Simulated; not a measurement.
# VTbO3, PBE: a self-consistent calculation at fixed positions

Program: an electronic-structure code (development build), plane waves with its own PAW datasets. The cell is a known structure type with other elements put in, at an estimated volume. It was generated, and needn't be a real material.

## Input

Lengths are in Å, energies in eV and positions fractional. Keys for the starting density, mixing and convergence are left out.

```yaml
crystal:
  lattice:
    - [3.795997, 0.0, 0.0]
    - [0.0, 3.795997, 0.0]
    - [0.0, 0.0, 3.795997]
  atoms:
    - { symbol: V, position: [0.5, 0.5, 0.5] }
    - { symbol: Tb, position: [0.0, 0.0, 0.0] }
    - { symbol: O, position: [0.5, 0.5, 0.0] }
    - { symbol: O, position: [0.0, 0.5, 0.5] }
    - { symbol: O, position: [0.5, 0.0, 0.5] }
kpoints:
  mp_grid: { grid: [5, 5, 5], shift: [0.5, 0.5, 0.5] }
magnetization:
  spin_polarized: false
scf:
  occupations: { method: fermi_dirac }
  lower_state_search: "off"
hamiltonian:
  pseudopotentials: { kind: paw }
  xc: pbe
basis:
  ecutwfc: 420
```

## Result

- Free energy: -14559.8996 eV per cell, -2911.9799 eV per atom (its zero depends on the PAW datasets)
- Energy extrapolated to zero smearing: -14559.4867 eV per cell
- Valence electrons: 50
- k-points at the start of the run: 10
- Spin: not polarised

Electrons near each atom are the smooth valence density's integral over a sphere (radii in Å: V 1.40, Tb 1.40, O 0.95). The spheres may overlap, only waves up to 11 Å⁻¹ are summed, and the values aren't ionic charges.

| Atom | Electrons |
|---|---|
| V 1 | 13.85 |
| Tb 2 | 16.81 |
| O 3 | 5.77 |
| O 4 | 5.77 |
| O 5 | 5.77 |

Long-wave Fourier components of the smooth valence density, as the integral over the cell of the density times exp(-iG·r), in electrons:

| h k l | d, Å | Re | Im |
|---|---|---|---|
| 0 0 1 | 3.796 | -0.98 | 0.00 |
| 0 1 0 | 3.796 | -0.98 | 0.00 |
| 1 0 0 | 3.796 | -0.98 | 0.00 |
| 0 1 1 | 2.684 | 14.1 | 0.00 |
| 0 1 -1 | 2.684 | 14.1 | 0.00 |
| 1 0 1 | 2.684 | 14.1 | 0.00 |
| 1 0 -1 | 2.684 | 14.1 | 0.00 |
| 1 1 0 | 2.684 | 14.1 | 0.00 |
| 1 -1 0 | 2.684 | 14.1 | 0.00 |
| 1 1 1 | 2.192 | 12.7 | 0.00 |
| 1 1 -1 | 2.192 | 12.7 | 0.00 |
| 1 -1 1 | 2.192 | 12.7 | 0.00 |
| 1 -1 -1 | 2.192 | 12.7 | 0.00 |
| 0 0 2 | 1.898 | 20.9 | 0.00 |

This state isn't known to be the ground state. Spin polarisation was switched off, and a magnetic state may lie much lower.
